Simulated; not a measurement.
# Nb2O10P2, PBE: a self-consistent calculation at fixed positions

Program: an electronic-structure code (development build), plane waves with its own PAW datasets. The cell is disordered. It was generated, and needn't be a real material.

## Input

Lengths are in Å, energies in eV and positions fractional. Keys for the starting density, mixing and convergence are left out.

```yaml
crystal:
  lattice:
    - [6.363722, 0.051124, 1.49179]
    - [-0.172755, 5.383679, 0.294135]
    - [-0.067896, 0.034436, 5.519528]
  atoms:
    - { symbol: Nb, position: [0.401369, 0.900955, 0.19174] }
    - { symbol: Nb, position: [0.665405, 0.689376, 0.638056] }
    - { symbol: O, position: [0.811754, 0.273245, 0.408268] }
    - { symbol: O, position: [0.046936, 0.929117, 0.89786] }
    - { symbol: P, position: [0.85856, 0.581802, 0.092656] }
    - { symbol: P, position: [0.100076, 0.494566, 0.465523] }
    - { symbol: O, position: [0.433213, 0.277234, 0.594938] }
    - { symbol: O, position: [0.424852, 0.397151, 0.242031] }
    - { symbol: O, position: [0.945166, 0.268147, 0.826897] }
    - { symbol: O, position: [0.666705, 0.173791, 0.759167] }
    - { symbol: O, position: [0.24099, 0.627153, 0.785132] }
    - { symbol: O, position: [0.155851, 0.338082, 0.078045] }
    - { symbol: O, position: [0.814089, 0.989155, 0.191547] }
    - { symbol: O, position: [0.003351, 0.991516, 0.43367] }
kpoints:
  mp_grid: { grid: [3, 4, 4], shift: [0.5, 0.5, 0.0] }
magnetization:
  spin_polarized: false
scf:
  occupations: { method: fermi_dirac }
  lower_state_search: "off"
hamiltonian:
  pseudopotentials: { kind: paw }
  xc: pbe
basis:
  ecutwfc: 420
```

## Result

- Free energy: -16250.4151 eV per cell, -1160.7439 eV per atom (its zero depends on the PAW datasets)
- Energy extrapolated to zero smearing: -16250.1905 eV per cell
- Valence electrons: 96
- k-points at the start of the run: 24
- Spin: not polarised

Electrons near each atom are the smooth valence density's integral over a sphere (radii in Å: Nb 1.40, O 0.95, P 1.39). The spheres may overlap, only waves up to 11 Å⁻¹ are summed, and the values aren't ionic charges.

| Atom | Electrons |
|---|---|
| Nb 1 | 10.58 |
| Nb 2 | 10.63 |
| O 3 | 5.30 |
| O 4 | 5.21 |
| P 5 | 3.92 |
| P 6 | 3.90 |
| O 7 | 5.23 |
| O 8 | 5.29 |
| O 9 | 5.26 |
| O 10 | 5.24 |
| O 11 | 5.26 |
| O 12 | 5.25 |
| O 13 | 5.27 |
| O 14 | 5.26 |

Long-wave Fourier components of the smooth valence density, as its integral over the cell times exp(-iG·r), in electrons:

| h k l | d, Å | Re | Im |
|---|---|---|---|
| 1 0 0 | 6.380 | 2.31 | 3.97 |
| 0 1 0 | 5.383 | 2.93 | -5.11 |
| 0 0 1 | 5.378 | -2.02 | -0.68 |
| 1 0 1 | 4.639 | -0.08 | -6.65 |
| 1 -1 0 | 4.165 | 2.41 | 9.36 |
| 1 1 0 | 4.065 | 6.51 | 0.94 |
| 0 1 1 | 3.935 | 2.62 | -5.46 |
| 1 0 -1 | 3.732 | 11.2 | -10.8 |
| 0 1 -1 | 3.687 | 4.70 | 8.87 |
| 1 1 1 | 3.582 | -4.63 | 2.21 |
| 1 -1 1 | 3.450 | -3.91 | 4.31 |
| 2 0 0 | 3.190 | 1.62 | 5.38 |
| 1 -1 -1 | 3.156 | -6.43 | 4.94 |
| 2 0 1 | 3.050 | 17.5 | -2.73 |

This state isn't known to be the ground state.
